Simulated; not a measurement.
# Y2Pd4Si3Gd, PBE: a self-consistent calculation at fixed positions

Program: an electronic-structure code (development build), plane waves with its own PAW datasets. The cell is a crystal's, with a point defect. It was generated, and needn't be a real material.

## Input

Lengths are in Å, energies in eV and positions fractional. Keys for the starting density, mixing and convergence are left out.

```yaml
crystal:
  lattice:
    - [-2.165032, 6.511136, 5.240397]
    - [4.364489, 0.00989, 0.001993]
    - [2.184812, 2.177888, -5.241549]
  atoms:
    - { symbol: "Y", position: [0.996142, 0.009098, 0.987417] }
    - { symbol: "Y", position: [0.489053, 0.01216, 0.493937] }
    - { symbol: Pd, position: [0.374615, 0.257235, 0.877688] }
    - { symbol: Pd, position: [0.871258, 0.260679, 0.374878] }
    - { symbol: Pd, position: [0.131404, 0.74406, 0.635001] }
    - { symbol: Pd, position: [0.629337, 0.755452, 0.116663] }
    - { symbol: Si, position: [0.191276, 0.376954, 0.432379] }
    - { symbol: Si, position: [0.684242, 0.373134, 0.934273] }
    - { symbol: Si, position: [0.320067, 0.631234, 0.063828] }
    - { symbol: Gd, position: [0.815323, 0.631953, 0.570064] }
kpoints:
  mp_grid: { grid: [3, 5, 4], shift: [0.5, 0.0, 0.5] }
magnetization:
  spin_polarized: false
scf:
  occupations: { method: fermi_dirac }
  lower_state_search: "off"
hamiltonian:
  pseudopotentials: { kind: paw }
  xc: pbe
basis:
  ecutwfc: 420
```

## Result

- Free energy: -46827.4296 eV per cell, -4682.7430 eV per atom (its zero depends on the PAW datasets)
- Energy extrapolated to zero smearing: -46826.9672 eV per cell
- Valence electrons: 124
- k-points at the start of the run: 30
- Spin: not polarised

Electrons near each atom are the smooth valence density's integral over a sphere (radii in Å: Y 1.40, Pd 1.40, Si 1.40, Gd 1.40). The spheres may overlap, only waves up to 11 Å⁻¹ are summed, and the values aren't ionic charges.

| Atom | Electrons |
|---|---|
| Y 1 | 8.74 |
| Y 2 | 8.73 |
| Pd 3 | 17.38 |
| Pd 4 | 17.47 |
| Pd 5 | 17.41 |
| Pd 6 | 17.42 |
| Si 7 | 3.29 |
| Si 8 | 3.49 |
| Si 9 | 3.37 |
| Gd 10 | 16.39 |

Long-wave Fourier components of the smooth valence density, as its integral over the cell times exp(-iG·r), in electrons:

| h k l | d, Å | Re | Im |
|---|---|---|---|
| 1 0 0 | 8.026 | 4.59 | 11.7 |
| 0 0 1 | 5.447 | -9.48 | 6.70 |
| 1 0 -1 | 5.242 | -44.9 | -12.0 |
| 0 1 0 | 4.031 | -0.85 | 7.28 |
| 1 -1 -1 | 4.028 | 2.59 | 7.96 |
| 1 0 1 | 4.014 | 0.74 | -5.75 |
| 2 0 0 | 4.013 | -1.92 | 9.57 |
| 0 1 1 | 3.841 | 2.78 | -9.55 |
| 1 -1 0 | 3.828 | 3.36 | -9.93 |
| 2 0 -1 | 3.776 | 9.42 | -5.87 |
| 1 1 0 | 3.412 | -10.1 | -2.88 |
| 2 -1 -1 | 3.400 | -8.74 | -4.73 |
| 1 1 1 | 3.086 | -22.8 | 1.31 |
| 2 -1 0 | 3.072 | -22.7 | 1.39 |

This state isn't known to be the ground state.
